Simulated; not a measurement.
# Cr2N4, r2SCAN50: a self-consistent calculation at fixed positions

Program: an electronic-structure code (development build), plane waves with its own PAW datasets. The cell is a known structure type with other elements put in, at an estimated volume. It was generated, and needn't be a real material.

## Input

Lengths are in Å, energies in eV and positions fractional. Keys for the starting density, mixing and convergence are left out.

```yaml
crystal:
  lattice:
    - [4.397828, 0.0, 0.0]
    - [0.0, 4.397828, 0.0]
    - [0.0, 0.0, 2.872404]
  atoms:
    - { symbol: Cr, position: [0.0, 0.0, 0.0], spin: 3.0 }
    - { symbol: Cr, position: [0.5, 0.5, 0.5], spin: 3.0 }
    - { symbol: "N", position: [0.3046, 0.3046, 0.0] }
    - { symbol: "N", position: [0.1954, 0.8046, 0.5] }
    - { symbol: "N", position: [0.6954, 0.6954, 0.0] }
    - { symbol: "N", position: [0.8046, 0.1954, 0.5] }
kpoints:
  mp_grid: { grid: [4, 4, 6], shift: [0, 0, 0] }
magnetization:
  spin_polarized: true
scf:
  occupations: { method: methfessel_paxton, width: 0.0139 }
hamiltonian:
  pseudopotentials: { kind: paw }
  xc: r2scan50
basis:
  ecutwfc: 500
```

## Result

- Free energy: -8291.6868 eV per cell, -1381.9478 eV per atom (its zero depends on the PAW datasets)
- Energy extrapolated to zero smearing: -8291.6868 eV per cell
- Valence electrons: 48
- k-points at the start of the run: 24
- Spin: collinear
- Total spin moment of the cell: about 0.0 μB

Electrons near each atom are the smooth valence density's integral over a sphere (radii in Å: Cr 1.40, N 1.02). The spheres may overlap, only waves up to 11 Å⁻¹ are summed, and the values aren't ionic charges. The spin moments are the program's own, from other spheres that don't overlap.

| Atom | Electrons | Spin moment, μB |
|---|---|---|
| Cr 1 | 15.20 | 1.99 |
| Cr 2 | 15.20 | 1.99 |
| N 3 | 4.92 | -1.00 |
| N 4 | 4.92 | -1.00 |
| N 5 | 4.92 | -1.00 |
| N 6 | 4.92 | -1.00 |

Long-wave Fourier components of the smooth valence density, as its integral over the cell times exp(-iG·r), in electrons:

| h k l | d, Å | Re | Im |
|---|---|---|---|
| 1 1 0 | 3.110 | 20.5 | 0.00 |
| 1 -1 0 | 3.110 | 20.5 | 0.00 |
| 0 1 1 | 2.405 | 12.1 | 0.00 |
| 0 1 -1 | 2.405 | 12.1 | 0.00 |
| 1 0 1 | 2.405 | 12.1 | 0.00 |
| 1 0 -1 | 2.405 | 12.1 | 0.00 |
| 0 2 0 | 2.199 | 6.83 | 0.00 |
| 2 0 0 | 2.199 | 6.83 | 0.00 |
| 1 1 1 | 2.110 | -7.99 | 0.00 |
| 1 1 -1 | 2.110 | -7.99 | 0.00 |
| 1 -1 1 | 2.110 | 7.99 | 0.00 |
| 1 -1 -1 | 2.110 | 7.99 | 0.00 |
| 1 2 0 | 1.967 | 4.73 | 0.00 |
| 1 -2 0 | 1.967 | -4.73 | 0.00 |

This state isn't known to be the ground state. A hybrid can settle in a wrong state on a partly filled d or f shell, so these values are doubtful.
